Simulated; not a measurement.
# Rb2O6N2F, PBE: a self-consistent calculation at fixed positions

Program: an electronic-structure code (development build), plane waves with its own PAW datasets. The cell is a crystal's, with a point defect. It was generated, and needn't be a real material.

## Input

Lengths are in Å, energies in eV and positions fractional. Keys for the starting density, mixing and convergence are left out.

```yaml
crystal:
  lattice:
    - [5.824632, 0.011614, -0.019494]
    - [0.010618, 5.280574, -0.030571]
    - [-0.016504, -0.028311, 4.885926]
  atoms:
    - { symbol: Rb, position: [0.015878, 0.520211, 0.588094] }
    - { symbol: Rb, position: [0.497815, 0.000807, 0.413926] }
    - { symbol: O, position: [0.999168, 0.011449, 0.245997] }
    - { symbol: O, position: [0.494373, 0.513871, 0.723744] }
    - { symbol: O, position: [0.200132, 0.006209, 0.865385] }
    - { symbol: O, position: [0.79498, 0.009439, 0.894975] }
    - { symbol: O, position: [0.674444, 0.478589, 0.145008] }
    - { symbol: O, position: [0.32445, 0.482235, 0.144944] }
    - { symbol: "N", position: [0.969526, 0.999508, 0.992755] }
    - { symbol: "N", position: [0.494852, 0.507646, 0.011124] }
    - { symbol: F, position: [0.819093, 0.310197, 0.067533] }
kpoints:
  mp_grid: { grid: [3, 4, 4], shift: [0.0, 0.5, 0.5] }
magnetization:
  spin_polarized: true
scf:
  occupations: { method: fermi_dirac, width: 0.0335 }
hamiltonian:
  pseudopotentials: { kind: paw }
  xc: pbe
total_charge: -1
basis:
  ecutwfc: 420
```

## Result

- Free energy: -11492.1109 eV per cell, -1044.7374 eV per atom (its zero depends on the PAW datasets)
- Energy extrapolated to zero smearing: -11492.1067 eV per cell
- Valence electrons: 72
- k-points at the start of the run: 24
- Spin: collinear
- Total spin moment of the cell: about 0.0 μB

Electrons near each atom are the smooth valence density's integral over a sphere (radii in Å: Rb 1.40, O 0.95, N 1.02, F 0.96). The spheres may overlap, only waves up to 11 Å⁻¹ are summed, and the values aren't ionic charges. The spin moments are the program's own, from other spheres that don't overlap.

| Atom | Electrons | Spin moment, μB |
|---|---|---|
| Rb 1 | 7.50 | 0.00 |
| Rb 2 | 7.50 | 0.00 |
| O 3 | 6.05 | -0.02 |
| O 4 | 5.76 | 0.02 |
| O 5 | 5.64 | 0.00 |
| O 6 | 6.36 | -0.04 |
| O 7 | 6.50 | 0.01 |
| O 8 | 6.17 | 0.05 |
| N 9 | 6.88 | -0.06 |
| N 10 | 6.76 | 0.05 |
| F 11 | 7.17 | 0.02 |

Long-wave Fourier components of the smooth valence density, as its integral over the cell times exp(-iG·r), in electrons:

| h k l | d, Å | Re | Im |
|---|---|---|---|
| 1 0 0 | 5.824 | 0.75 | 5.27 |
| 0 1 0 | 5.280 | -2.22 | -6.63 |
| 0 0 1 | 4.886 | 16.4 | -3.76 |
| 1 1 0 | 3.920 | 18.2 | -2.60 |
| 1 -1 0 | 3.904 | 7.81 | 1.87 |
| 1 0 -1 | 3.756 | -0.55 | 5.90 |
| 1 0 1 | 3.731 | 5.60 | 6.71 |
| 0 1 -1 | 3.607 | 4.03 | -6.80 |
| 0 1 1 | 3.566 | -3.83 | -5.77 |
| 1 1 -1 | 3.077 | 21.4 | -0.02 |
| 1 -1 1 | 3.056 | 12.1 | 2.39 |
| 1 -1 -1 | 3.044 | 11.7 | 1.10 |
| 1 1 1 | 3.038 | 19.1 | -5.95 |
| 2 0 0 | 2.912 | 6.42 | 4.72 |

This state isn't known to be the ground state.
